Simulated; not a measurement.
# Cr2S4, r2SCAN +U with spin-orbit coupling: a self-consistent calculation at fixed positions

Program: an electronic-structure code (development build), plane waves with its own PAW datasets. The cell is a known structure type with other elements put in, then strained and with its atoms displaced. It was generated, and needn't be a real material.

## Input

Lengths are in Å, energies in eV and positions fractional. Keys for the starting density, mixing and convergence are left out.

```yaml
crystal:
  lattice:
    - [4.676993, 0.040233, -0.006529]
    - [0.048587, 5.718435, 0.01994]
    - [-0.004885, 0.012354, 3.492871]
  atoms:
    - { symbol: Cr, position: [0.006313, 0.969181, 0.998485], spin: 3, spin_axis: [-0.44267, 0.17767, -0.87891] }
    - { symbol: Cr, position: [0.512161, 0.499805, 0.514305], spin: 3, spin_axis: [-0.44267, 0.17767, -0.87891] }
    - { symbol: S, position: [0.215448, 0.377457, 0.998046] }
    - { symbol: S, position: [0.818469, 0.630776, 0.997343] }
    - { symbol: S, position: [0.745958, 0.123645, 0.494067] }
    - { symbol: S, position: [0.271968, 0.867728, 0.525384] }
kpoints:
  mp_grid: { grid: [4, 3, 5], shift: [0.5, 0.5, 0.5] }
magnetization:
  noncollinear: true
  spin_orbit: true
scf:
  occupations: { method: fermi_dirac }
hamiltonian:
  pseudopotentials: { kind: paw_fr }
  xc: r2scan
  hubbard:
    projectors: all-electron-ortho-atomic
    sites: [{ species: Cr, l: d, u_eff: 2.42 }]
basis:
  ecutwfc: 500
```

## Result

- Free energy: -10386.1275 eV per cell, -1731.0213 eV per atom (its zero depends on the PAW datasets)
- Energy extrapolated to zero smearing: -10386.1051 eV per cell
- Valence electrons: 52
- k-points at the start of the run: 60
- Spin: spinor wavefunctions
- Total spin moment of the cell: about (-1.9, 0.8, -3.7) μB

Electrons near each atom are the smooth valence density's integral over a sphere (radii in Å: Cr 1.40, S 1.32). The spheres may overlap, only waves up to 11 Å⁻¹ are summed, and the values aren't ionic charges. The spin moments are the program's own, under a smooth weight round each atom that overlaps its neighbours', so an atom can show some of a neighbour's spin and they needn't add up to the total.

| Atom | Electrons | Spin moment (x, y, z), μB |
|---|---|---|
| Cr 1 | 14.06 | -1.07, 0.43, -2.13 |
| Cr 2 | 13.55 | -1.18, 0.47, -2.35 |
| S 3 | 5.47 | 0.12, -0.05, 0.23 |
| S 4 | 5.62 | 0.08, -0.03, 0.16 |
| S 5 | 5.48 | 0.10, -0.04, 0.21 |
| S 6 | 5.60 | 0.07, -0.03, 0.15 |

Eigenvalues of the Hubbard occupation matrices (spin and orbital together):

- Cr 1 3d: 0.08 0.12 0.16 0.31 0.36 0.49 0.51 0.93 0.94 0.97
- Cr 2 3d: 0.06 0.10 0.11 0.27 0.29 0.49 0.53 0.96 0.96 0.98

Long-wave Fourier components of the smooth valence density, as the integral over the cell of the density times exp(-iG·r), in electrons:

| h k l | d, Å | Re | Im |
|---|---|---|---|
| 0 1 0 | 5.718 | -0.23 | 2.70 |
| 1 0 0 | 4.676 | 2.01 | 0.17 |
| 1 1 0 | 3.651 | 19.2 | 1.55 |
| 1 -1 0 | 3.590 | 18.3 | -3.01 |
| 0 0 1 | 3.493 | 0.05 | 1.52 |
| 0 1 1 | 2.990 | 10.9 | 1.25 |
| 0 1 -1 | 2.971 | 11.7 | 2.42 |
| 0 2 0 | 2.859 | 17.1 | 3.47 |
| 1 0 -1 | 2.802 | 19.1 | -0.47 |
| 1 0 1 | 2.795 | 19.9 | -1.94 |
| 1 1 1 | 2.527 | -5.39 | 3.34 |
| 1 1 -1 | 2.521 | -5.98 | 1.47 |
| 1 -1 -1 | 2.512 | 3.99 | -2.33 |
| 1 -1 1 | 2.495 | 4.53 | -0.99 |

This state isn't known to be the ground state.
